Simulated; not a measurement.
# Y3Ga3S3, HSE06: a self-consistent calculation at fixed positions

Program: an electronic-structure code (development build), plane waves with its own PAW datasets. The cell is a known structure type with other elements put in, then strained and with its atoms displaced. It was generated, and needn't be a real material.

## Input

Lengths are in Å, energies in eV and positions fractional. Keys for the starting density, mixing and convergence are left out.

```yaml
crystal:
  lattice:
    - [3.779766, 6.473274, 0.010348]
    - [-3.76037, 6.462076, 0.026882]
    - [-0.010055, 0.013072, 4.53376]
  atoms:
    - { symbol: "Y", position: [0.540632, 0.447466, 0.507126] }
    - { symbol: "Y", position: [0.362759, 0.009597, 0.550423] }
    - { symbol: "Y", position: [0.99033, 0.54371, 0.469246] }
    - { symbol: Ga, position: [0.291329, 0.359183, 0.057838] }
    - { symbol: Ga, position: [0.644292, 0.686414, 0.035938] }
    - { symbol: Ga, position: [0.026875, 0.97911, 0.480367] }
    - { symbol: S, position: [0.241198, 0.745039, 0.060982] }
    - { symbol: S, position: [0.749708, 0.985479, 0.032009] }
    - { symbol: S, position: [0.003639, 0.237024, 0.943182] }
kpoints:
  mp_grid: { grid: [2, 2, 2], shift: [0, 0, 0] }
magnetization:
  spin_polarized: false
scf:
  occupations: { method: fermi_dirac }
hamiltonian:
  pseudopotentials: { kind: paw }
  xc: hse06
basis:
  ecutwfc: 420
```

## Result

The hybrid ran on the mesh above. Its free energy and density were then corrected to a 3×3×4 mesh, by adding the change that a PBE run showed between the two meshes.

- Free energy: -25614.6931 eV per cell, -2846.0770 eV per atom (its zero depends on the PAW datasets)
- Valence electrons: 90
- k-points at the start of the run: 8
- Spin: not polarised

Electrons near each atom are the smooth valence density's integral over a sphere (radii in Å: Y 1.40, Ga 1.40, S 1.32). The spheres may overlap, only waves up to 11 Å⁻¹ are summed, and the values aren't ionic charges.

| Atom | Electrons |
|---|---|
| Y 1 | 8.66 |
| Y 2 | 8.76 |
| Y 3 | 8.73 |
| Ga 4 | 11.94 |
| Ga 5 | 11.87 |
| Ga 6 | 11.83 |
| S 7 | 5.21 |
| S 8 | 5.07 |
| S 9 | 5.19 |

Long-wave Fourier components of the smooth valence density, as its integral over the cell times exp(-iG·r), in electrons:

| h k l | d, Å | Re | Im |
|---|---|---|---|
| 1 0 0 | 6.523 | 1.11 | -8.28 |
| 0 1 0 | 6.506 | -3.28 | 2.76 |
| 1 1 0 | 6.468 | -2.14 | -4.66 |
| 0 0 1 | 4.534 | 0.16 | -7.29 |
| 1 -1 0 | 3.770 | 21.4 | 0.26 |
| 2 1 0 | 3.748 | 13.2 | 4.12 |
| 1 2 0 | 3.738 | 20.9 | -3.94 |
| 0 1 1 | 3.731 | -7.31 | 5.78 |
| 1 0 -1 | 3.724 | -9.94 | 3.76 |
| 1 1 1 | 3.723 | -8.36 | 3.40 |
| 1 0 1 | 3.721 | -11.8 | 2.66 |
| 0 1 -1 | 3.708 | -12.6 | -2.91 |
| 1 1 -1 | 3.702 | -17.6 | 1.64 |
| 2 0 0 | 3.261 | 4.92 | -4.69 |

This state isn't known to be the ground state.
